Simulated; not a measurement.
# FeOs2S2, B3LYP5: a self-consistent calculation at fixed positions

Program: an electronic-structure code (development build), plane waves with its own PAW datasets. The cell is a known structure type with other elements put in, at an estimated volume. It was generated, and needn't be a real material.

## Input

Lengths are in Å, energies in eV and positions fractional. Keys for the starting density, mixing and convergence are left out.

```yaml
crystal:
  lattice:
    - [3.8855928, 0.0, 0.0]
    - [-1.9427959, 3.36502381, 0.0]
    - [0.0, 0.0, 6.37322287]
  atoms:
    - { symbol: Fe, position: [0.0, 0.0, 0.0], spin: 4.0 }
    - { symbol: Os, position: [0.3333, 0.6667, 0.6225], spin: 2.0 }
    - { symbol: Os, position: [0.6667, 0.3333, 0.3775], spin: 2.0 }
    - { symbol: S, position: [0.3333, 0.6667, 0.2529], spin: 0.0 }
    - { symbol: S, position: [0.6667, 0.3333, 0.7471], spin: 0.0 }
kpoints:
  mp_grid: { grid: [3, 3, 2], shift: [0, 0, 0] }
magnetization:
  spin_polarized: true
scf:
  occupations: { method: fermi_dirac }
hamiltonian:
  pseudopotentials: { kind: paw }
  xc: b3lyp5
basis:
  ecutwfc: 420
```

## Result

The hybrid ran on the mesh above. Its free energy and density were then corrected to a 5×5×3 mesh, by adding the change that a BLYP run showed between the two meshes.

- Free energy: -29067.8911 eV per cell, -5813.5782 eV per atom (its zero depends on the PAW datasets)
- Valence electrons: 60
- Spin: collinear
- Total spin moment of the cell: about 4.3 μB

Electrons near each atom are the smooth valence density's integral over a sphere (radii in Å: Fe 1.40, Os 1.40, S 1.32). The spheres may overlap, only waves up to 11 Å⁻¹ are summed, and the values aren't ionic charges. The spin moments are the program's own, from other spheres that don't overlap.

| Atom | Electrons | Spin moment, μB |
|---|---|---|
| Fe 1 | 14.99 | 3.10 |
| Os 2 | 15.11 | 0.33 |
| Os 3 | 15.11 | 0.33 |
| S 4 | 5.76 | 0.04 |
| S 5 | 5.76 | 0.04 |

Long-wave Fourier components of the smooth valence density, as its integral over the cell times exp(-iG·r), in electrons:

| h k l | d, Å | Re | Im |
|---|---|---|---|
| 0 0 1 | 6.373 | -5.61 | 0.00 |
| 1 0 0 | 3.365 | -1.06 | 0.00 |
| 0 1 0 | 3.365 | -1.07 | 0.00 |
| 1 -1 0 | 3.365 | -1.08 | 0.00 |
| 0 0 2 | 3.187 | 6.76 | 0.00 |
| 0 1 1 | 2.976 | 11.4 | 0.00 |
| 0 1 -1 | 2.976 | 24.4 | 0.00 |
| 1 0 1 | 2.976 | 24.4 | 0.00 |
| 1 0 -1 | 2.976 | 11.4 | 0.00 |
| 1 -1 1 | 2.976 | 11.3 | 0.00 |
| 1 -1 -1 | 2.976 | 24.4 | 0.00 |
| 0 1 2 | 2.314 | 22.1 | 0.00 |
| 0 1 -2 | 2.314 | -0.47 | 0.00 |
| 1 0 2 | 2.314 | -0.45 | 0.00 |

This state isn't known to be the ground state. A hybrid can settle in a wrong state on a partly filled d or f shell, so these values are doubtful.
